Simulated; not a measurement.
# LaSi2Co2, a composed functional: a self-consistent calculation at fixed positions

Program: an electronic-structure code (development build), plane waves with its own PAW datasets. The cell is strained, with displaced atoms. It was generated, and needn't be a real material.

## Input

Lengths are in Å, energies in eV and positions fractional. Keys for the starting density, mixing and convergence are left out.

```yaml
crystal:
  lattice:
    - [-0.061774, 4.18209, 0.043061]
    - [3.793257, -0.061774, 0.008866]
    - [1.85462, 2.006144, -5.128397]
  atoms:
    - { symbol: La, position: [0.093916, 0.012516, 0.008975] }
    - { symbol: Si, position: [0.34848, 0.289037, 0.267492] }
    - { symbol: Si, position: [0.604373, 0.571348, 0.798973] }
    - { symbol: Co, position: [0.783545, 0.301801, 0.452183] }
    - { symbol: Co, position: [0.24982, 0.709436, 0.554779] }
kpoints:
  mp_grid: { grid: [3, 3, 2], shift: [0, 0, 0] }
magnetization:
  spin_polarized: false
scf:
  occupations: { method: fermi_dirac, width: 0.0281 }
hamiltonian:
  pseudopotentials: { kind: paw }
  xc:
    exchange: pbe
    correlation: pbe
    exx: { coeff: 0.214, omega: 0.146 }
basis:
  ecutwfc: 420
```

## Result

The hybrid ran on the mesh above. Its free energy and density were then corrected to a 5×5×4 mesh, by adding the change that a PBE run showed between the two meshes.

- Free energy: -17774.8989 eV per cell, -3554.9798 eV per atom (its zero depends on the PAW datasets)
- Valence electrons: 53
- k-points at the start of the run: 10
- Spin: not polarised

Electrons near each atom are the smooth valence density's integral over a sphere (radii in Å: La 1.40, Si 1.40, Co 1.39). The spheres may overlap, only waves up to 11 Å⁻¹ are summed, and the values aren't ionic charges.

| Atom | Electrons |
|---|---|
| La 1 | 8.45 |
| Si 2 | 3.84 |
| Si 3 | 3.60 |
| Co 4 | 16.79 |
| Co 5 | 16.85 |

Long-wave Fourier components of the smooth valence density, as its integral over the cell times exp(-iG·r), in electrons:

| h k l | d, Å | Re | Im |
|---|---|---|---|
| 0 0 1 | 5.154 | -20.9 | 0.08 |
| 1 0 0 | 3.902 | 5.24 | -4.04 |
| 1 0 1 | 3.846 | 7.69 | -4.13 |
| 0 1 0 | 3.564 | -4.51 | -1.04 |
| 0 1 1 | 3.553 | 1.62 | -1.32 |
| 1 -1 0 | 2.853 | -19.3 | -0.61 |
| 1 1 1 | 2.766 | -19.8 | 2.39 |
| 1 0 -1 | 2.682 | -6.18 | -0.48 |
| 1 0 2 | 2.627 | -8.89 | -0.39 |
| 0 0 2 | 2.577 | 20.1 | -0.59 |
| 0 1 -1 | 2.552 | 16.7 | 0.23 |
| 0 1 2 | 2.540 | 11.2 | -1.15 |
| 1 -1 -1 | 2.507 | 25.2 | -2.29 |
| 1 -1 1 | 2.485 | 22.0 | -3.25 |

This state isn't known to be the ground state.
